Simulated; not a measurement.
# ReRb2Cl6, PBE +U: a self-consistent calculation at fixed positions

Program: an electronic-structure code (development build), plane waves with its own PAW datasets. The cell is a known structure type with other elements put in, at an estimated volume. It was generated, and needn't be a real material.

## Input

Lengths are in Å, energies in eV and positions fractional. Keys for the starting density, mixing and convergence are left out.

```yaml
crystal:
  lattice:
    - [0.0, 5.11668178, 5.11668178]
    - [5.11668178, 0.0, 5.11668178]
    - [5.11668178, 5.11668178, 0.0]
  atoms:
    - { symbol: Re, position: [0.0, 0.0, 0.0], spin: 3.0 }
    - { symbol: Rb, position: [0.25, 0.25, 0.25] }
    - { symbol: Rb, position: [0.75, 0.75, 0.75] }
    - { symbol: Cl, position: [0.7695417, 0.2304583, 0.2304583] }
    - { symbol: Cl, position: [0.2304583, 0.7695417, 0.7695417] }
    - { symbol: Cl, position: [0.2304583, 0.7695417, 0.2304583] }
    - { symbol: Cl, position: [0.7695417, 0.2304583, 0.7695417] }
    - { symbol: Cl, position: [0.2304583, 0.2304583, 0.7695417] }
    - { symbol: Cl, position: [0.7695417, 0.7695417, 0.2304583] }
kpoints:
  mp_grid: { grid: [3, 3, 3], shift: [0.0, 0.0, 0.0] }
magnetization:
  spin_polarized: true
scf:
  occupations: { method: fermi_dirac }
hamiltonian:
  pseudopotentials: { kind: paw }
  xc: pbe
  hubbard:
    projectors: all-electron-ortho-atomic
    sites: [{ species: Re, l: d, u_eff: 1.16 }]
basis:
  ecutwfc: 420
```

## Result

- Free energy: -23890.7278 eV per cell, -2654.5253 eV per atom (its zero depends on the PAW datasets)
- Energy extrapolated to zero smearing: -23890.7277 eV per cell
- Valence electrons: 75
- k-points at the start of the run: 4
- Spin: collinear
- Total spin moment of the cell: about 3.0 μB

Electrons near each atom are the smooth valence density's integral over a sphere (radii in Å: Re 1.40, Rb 1.40, Cl 1.28). The spheres may overlap, only waves up to 11 Å⁻¹ are summed, and the values aren't ionic charges. The spin moments are the program's own, from other spheres that don't overlap.

| Atom | Electrons | Spin moment, μB |
|---|---|---|
| Re 1 | 13.60 | 1.79 |
| Rb 2 | 7.43 | 0.01 |
| Rb 3 | 7.43 | 0.01 |
| Cl 4 | 6.26 | 0.05 |
| Cl 5 | 6.26 | 0.05 |
| Cl 6 | 6.26 | 0.05 |
| Cl 7 | 6.26 | 0.05 |
| Cl 8 | 6.26 | 0.05 |
| Cl 9 | 6.26 | 0.05 |

Eigenvalues of the Hubbard occupation matrices (spin up; spin down):

- Re 1 5d: 0.47 0.47 0.98 0.98 0.98; 0.22 0.22 0.22 0.41 0.41

Long-wave Fourier components of the smooth valence density, as its integral over the cell times exp(-iG·r), in electrons:

| h k l | d, Å | Re | Im |
|---|---|---|---|
| 0 0 1 | 5.908 | 16.8 | 0.00 |
| 0 1 0 | 5.908 | 16.8 | 0.00 |
| 1 0 0 | 5.908 | 16.8 | 0.00 |
| 1 1 1 | 5.908 | 16.8 | 0.00 |
| 0 1 1 | 5.117 | 10.1 | 0.00 |
| 1 0 1 | 5.117 | 10.1 | 0.00 |
| 1 1 0 | 5.117 | 10.1 | 0.00 |
| 1 2 1 | 3.618 | 11.5 | 0.00 |
| 2 1 1 | 3.618 | 11.5 | 0.00 |
| 0 1 -1 | 3.618 | 11.5 | 0.00 |
| 1 0 -1 | 3.618 | 11.5 | 0.00 |
| 1 1 2 | 3.618 | 11.5 | 0.00 |
| 1 -1 0 | 3.618 | 11.5 | 0.00 |
| 0 1 2 | 3.086 | 7.45 | 0.00 |

This state isn't known to be the ground state.
